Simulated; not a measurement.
# Au, a composed functional: a self-consistent calculation at fixed positions

Program: an electronic-structure code (development build), plane waves with its own PAW datasets. The cell is a known structure type with other elements put in, at an estimated volume. It was generated, and needn't be a real material.

## Input

Lengths are in Å, energies in eV and positions fractional. Keys for the starting density, mixing and convergence are left out.

```yaml
crystal:
  lattice:
    - [0.0, 2.062906, 2.062906]
    - [2.062906, 0.0, 2.062906]
    - [2.062906, 2.062906, 0.0]
  atoms:
    - { symbol: Au, position: [0.0, 0.0, 0.0] }
kpoints:
  mp_grid: { grid: [5, 5, 5], shift: [0, 0, 0] }
magnetization:
  spin_polarized: false
scf:
  occupations: { method: fermi_dirac, width: 0.0559 }
hamiltonian:
  pseudopotentials: { kind: paw }
  xc: { exchange: pbe, correlation: pbe, exx: { coeff: 0.296 } }
basis:
  ecutwfc: 420
```

## Result

The hybrid ran on the mesh above. Its free energy and density were then corrected to a 7×7×7 mesh, by adding the change that a PBE run showed between the two meshes.

- Free energy: -13149.5239 eV per cell, -13149.5239 eV per atom (its zero depends on the PAW datasets)
- Valence electrons: 19
- k-points at the start of the run: 10
- Spin: not polarised

Electrons near each atom are the smooth valence density's integral over a sphere (radii in Å: Au 1.40). The spheres may overlap, only waves up to 11 Å⁻¹ are summed, and the values aren't ionic charges.

| Atom | Electrons |
|---|---|
| Au 1 | 17.85 |

Long-wave Fourier components of the smooth valence density, as its integral over the cell times exp(-iG·r), in electrons:

| h k l | d, Å | Re | Im |
|---|---|---|---|
| 0 0 1 | 2.382 | 9.16 | 0.00 |
| 0 1 0 | 2.382 | 9.16 | 0.00 |
| 1 0 0 | 2.382 | 9.16 | 0.00 |
| 1 1 1 | 2.382 | 9.16 | 0.00 |
| 0 1 1 | 2.063 | 7.46 | 0.00 |
| 1 0 1 | 2.063 | 7.46 | 0.00 |
| 1 1 0 | 2.063 | 7.46 | 0.00 |
| 0 1 -1 | 1.459 | 3.50 | 0.00 |
| 1 0 -1 | 1.459 | 3.50 | 0.00 |
| 1 1 2 | 1.459 | 3.50 | 0.00 |
| 1 2 1 | 1.459 | 3.50 | 0.00 |
| 1 -1 0 | 1.459 | 3.50 | 0.00 |
| 2 1 1 | 1.459 | 3.50 | 0.00 |
| 0 1 2 | 1.244 | 1.98 | 0.00 |

This state isn't known to be the ground state.
